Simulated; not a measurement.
# C4O4, PBE: a self-consistent calculation at fixed positions

Program: an electronic-structure code (development build), plane waves with its own PAW datasets. The cell is strained, with displaced atoms. It was generated, and needn't be a real material.

## Input

Lengths are in Å, energies in eV and positions fractional. Keys for the starting density, mixing and convergence are left out.

```yaml
crystal:
  lattice:
    - [5.83256304, -0.0489465, -0.07044406]
    - [-0.0489465, 5.77184264, 0.03658074]
    - [-0.07044406, 0.03658074, 5.70824054]
  atoms:
    - { symbol: C, position: [0.96483933, 0.95365911, 0.95157471] }
    - { symbol: C, position: [0.53795436, 0.03138214, 0.45938697] }
    - { symbol: C, position: [0.45590814, 0.52220374, 0.03051615] }
    - { symbol: C, position: [0.040105, 0.46512227, 0.54205146] }
    - { symbol: O, position: [0.06714453, 0.09447481, 0.06066485] }
    - { symbol: O, position: [0.43271874, 0.93083234, 0.56406028] }
    - { symbol: O, position: [0.56571776, 0.43840738, 0.93296826] }
    - { symbol: O, position: [0.9286245, 0.58066045, 0.43864437] }
kpoints:
  mp_grid: { grid: [3, 3, 3], shift: [0.5, 0.5, 0.0] }
magnetization:
  spin_polarized: false
scf:
  occupations: { method: methfessel_paxton, width: 0.098 }
  lower_state_search: "off"
hamiltonian:
  pseudopotentials: { kind: paw }
  xc: pbe
basis:
  ecutwfc: 420
```

## Result

- Free energy: -3264.0013 eV per cell, -408.0002 eV per atom (its zero depends on the PAW datasets)
- Energy extrapolated to zero smearing: -3264.0013 eV per cell
- Valence electrons: 40
- k-points at the start of the run: 14
- Spin: not polarised

Electrons near each atom are the smooth valence density's integral over a sphere (radii in Å: C 1.06, O 0.95). The spheres may overlap, only waves up to 11 Å⁻¹ are summed, and the values aren't ionic charges.

| Atom | Electrons |
|---|---|
| C 1 | 4.48 |
| C 2 | 5.33 |
| C 3 | 5.58 |
| C 4 | 4.94 |
| O 5 | 5.90 |
| O 6 | 6.20 |
| O 7 | 6.29 |
| O 8 | 6.06 |

Long-wave Fourier components of the smooth valence density, as its integral over the cell times exp(-iG·r), in electrons:

| h k l | d, Å | Re | Im |
|---|---|---|---|
| 1 0 0 | 5.831 | -0.07 | -0.18 |
| 0 1 0 | 5.771 | -0.50 | -0.14 |
| 0 0 1 | 5.707 | -0.02 | 0.62 |
| 1 -1 0 | 4.136 | 0.58 | -4.24 |
| 1 0 -1 | 4.129 | -0.04 | 3.77 |
| 0 1 1 | 4.083 | -1.15 | -6.17 |
| 1 1 0 | 4.068 | -0.76 | -4.64 |
| 0 1 -1 | 4.033 | -0.46 | -5.94 |
| 1 0 1 | 4.030 | 0.09 | -4.51 |
| 1 -1 -1 | 3.391 | 22.6 | 1.55 |
| 1 1 -1 | 3.325 | 22.1 | -1.89 |
| 1 -1 1 | 3.308 | 22.7 | 0.08 |
| 1 1 1 | 3.300 | 22.1 | 1.06 |
| 2 0 0 | 2.915 | 18.4 | 0.22 |

This state isn't known to be the ground state.
